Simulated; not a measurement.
# Y2Ge2K2S8, a composed functional: a self-consistent calculation at fixed positions

Program: an electronic-structure code (development build), plane waves with its own PAW datasets. The cell is strained, with displaced atoms. It was generated, and needn't be a real material.

## Input

Lengths are in Å, energies in eV and positions fractional. Keys for the starting density, mixing and convergence are left out.

```yaml
crystal:
  lattice:
    - [6.336638, 0.117486, -0.025432]
    - [0.121379, 6.522676, 0.074221]
    - [-2.665686, 0.042679, 8.135346]
  atoms:
    - { symbol: "Y", position: [0.224779, 0.48385, 0.548524] }
    - { symbol: "Y", position: [0.766959, 0.983269, 0.450329] }
    - { symbol: Ge, position: [0.784227, 0.519835, 0.675545] }
    - { symbol: Ge, position: [0.225634, 0.013372, 0.321623] }
    - { symbol: K, position: [0.262492, 0.497496, 0.063492] }
    - { symbol: K, position: [0.733209, 0.002462, 0.936124] }
    - { symbol: S, position: [0.570448, 0.519422, 0.833568] }
    - { symbol: S, position: [0.421061, 0.019279, 0.164362] }
    - { symbol: S, position: [0.022356, 0.750698, 0.71633] }
    - { symbol: S, position: [0.969427, 0.255047, 0.278963] }
    - { symbol: S, position: [0.985422, 0.247409, 0.699305] }
    - { symbol: S, position: [0.013713, 0.745177, 0.301868] }
    - { symbol: S, position: [0.574151, 0.571513, 0.428903] }
    - { symbol: S, position: [0.434803, 0.082396, 0.573573] }
kpoints:
  mp_grid: { grid: [3, 3, 3], shift: [0.0, 0.0, 0.5] }
magnetization:
  spin_polarized: false
scf:
  occupations: { method: fermi_dirac, width: 0.0894 }
  lower_state_search: "off"
hamiltonian:
  pseudopotentials: { kind: paw }
  xc: { exchange: { rpw86: 0.85, pbe: 0.15 }, correlation: vwn5 }
basis:
  ecutwfc: 420
```

## Result

- Free energy: -27180.2072 eV per cell, -1941.4434 eV per atom (its zero depends on the PAW datasets)
- Energy extrapolated to zero smearing: -27180.2072 eV per cell
- Valence electrons: 116
- k-points at the start of the run: 14
- Spin: not polarised

Electrons near each atom are the smooth valence density's integral over a sphere (radii in Å: Y 1.40, Ge 1.40, K 1.40, S 1.32). The spheres may overlap, only waves up to 11 Å⁻¹ are summed, and the values aren't ionic charges.

| Atom | Electrons |
|---|---|
| Y 1 | 8.85 |
| Y 2 | 8.84 |
| Ge 3 | 13.81 |
| Ge 4 | 13.66 |
| K 5 | 7.84 |
| K 6 | 7.83 |
| S 7 | 5.45 |
| S 8 | 5.54 |
| S 9 | 5.59 |
| S 10 | 5.52 |
| S 11 | 5.59 |
| S 12 | 5.53 |
| S 13 | 5.57 |
| S 14 | 5.53 |

Long-wave Fourier components of the smooth valence density, as the integral over the cell of the density times exp(-iG·r), in electrons:

| h k l | d, Å | Re | Im |
|---|---|---|---|
| 0 0 1 | 8.123 | -24.8 | -0.04 |
| 0 1 0 | 6.518 | -0.35 | -0.03 |
| 1 0 0 | 6.010 | 7.20 | 0.22 |
| 1 0 -1 | 5.782 | 16.6 | -1.04 |
| 0 1 1 | 5.141 | -0.67 | -25.0 |
| 0 1 -1 | 5.028 | 1.54 | 24.0 |
| 1 1 0 | 4.515 | -5.13 | -1.20 |
| 1 1 -1 | 4.379 | 5.46 | 9.91 |
| 1 -1 0 | 4.328 | 2.53 | -2.13 |
| 1 -1 -1 | 4.274 | -3.43 | 9.81 |
| 1 0 1 | 4.234 | -27.3 | -0.09 |
| 0 0 2 | 4.061 | -6.01 | -0.43 |
| 1 0 -2 | 4.002 | -10.7 | 1.31 |
| 1 1 1 | 3.621 | 1.84 | 6.68 |

This state isn't known to be the ground state.
